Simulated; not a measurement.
# Cl2Ba2O2Pd, a composed functional: a self-consistent calculation at fixed positions

Program: an electronic-structure code (development build), plane waves with its own PAW datasets. The cell is a known structure type with other elements put in, at an estimated volume. It was generated, and needn't be a real material.

## Input

Lengths are in Å, energies in eV and positions fractional. Keys for the starting density, mixing and convergence are left out.

```yaml
crystal:
  lattice:
    - [0.0, 4.440367, 0.0]
    - [4.440367, 0.0, 0.0]
    - [2.220184, 2.220184, -7.532847]
  atoms:
    - { symbol: Cl, position: [0.75, 0.25, 0.5] }
    - { symbol: Cl, position: [0.25, 0.75, 0.5] }
    - { symbol: Ba, position: [0.3652, 0.3652, 0.2696] }
    - { symbol: Ba, position: [0.6348, 0.6348, 0.7304] }
    - { symbol: O, position: [0.5, 0.0, 0.0] }
    - { symbol: O, position: [0.0, 0.5, 0.0] }
    - { symbol: Pd, position: [0.0, 0.0, 0.0] }
kpoints:
  mp_grid: { grid: [4, 4, 3], shift: [0.0, 0.0, 0.0] }
magnetization:
  spin_polarized: false
scf:
  occupations: { method: fermi_dirac, width: 0.0102 }
  lower_state_search: "off"
hamiltonian:
  pseudopotentials: { kind: paw }
  xc: { exchange: rpbe, correlation: pbe }
basis:
  ecutwfc: 420
```

## Result

- Free energy: -22209.8937 eV per cell, -3172.8420 eV per atom (its zero depends on the PAW datasets)
- Energy extrapolated to zero smearing: -22209.8898 eV per cell
- Valence electrons: 64
- k-points at the start of the run: 17
- Spin: not polarised

Electrons near each atom are the smooth valence density's integral over a sphere (radii in Å: Cl 1.28, Ba 1.40, O 0.95, Pd 1.40). The spheres may overlap, only waves up to 11 Å⁻¹ are summed, and the values aren't ionic charges.

| Atom | Electrons |
|---|---|
| Cl 1 | 6.42 |
| Cl 2 | 6.42 |
| Ba 3 | 7.45 |
| Ba 4 | 7.45 |
| O 5 | 5.50 |
| O 6 | 5.50 |
| Pd 7 | 17.01 |

Long-wave Fourier components of the smooth valence density, as its integral over the cell times exp(-iG·r), in electrons:

| h k l | d, Å | Re | Im |
|---|---|---|---|
| 0 0 1 | 7.533 | 13.7 | 0.00 |
| 0 1 0 | 4.259 | 6.75 | 0.00 |
| 0 1 1 | 4.259 | 6.75 | 0.00 |
| 1 0 0 | 4.259 | 6.75 | 0.00 |
| 1 0 1 | 4.259 | 6.75 | 0.00 |
| 0 0 2 | 3.766 | 23.4 | 0.00 |
| 0 1 2 | 3.326 | 19.3 | 0.00 |
| 1 0 2 | 3.326 | 19.3 | 0.00 |
| 0 1 -1 | 3.326 | 19.3 | 0.00 |
| 1 0 -1 | 3.326 | 19.3 | 0.00 |
| 1 -1 0 | 3.140 | 2.60 | 0.00 |
| 1 1 1 | 3.140 | 2.60 | 0.00 |
| 1 1 0 | 2.898 | 8.52 | 0.00 |
| 1 1 2 | 2.898 | 8.52 | 0.00 |

This state isn't known to be the ground state.
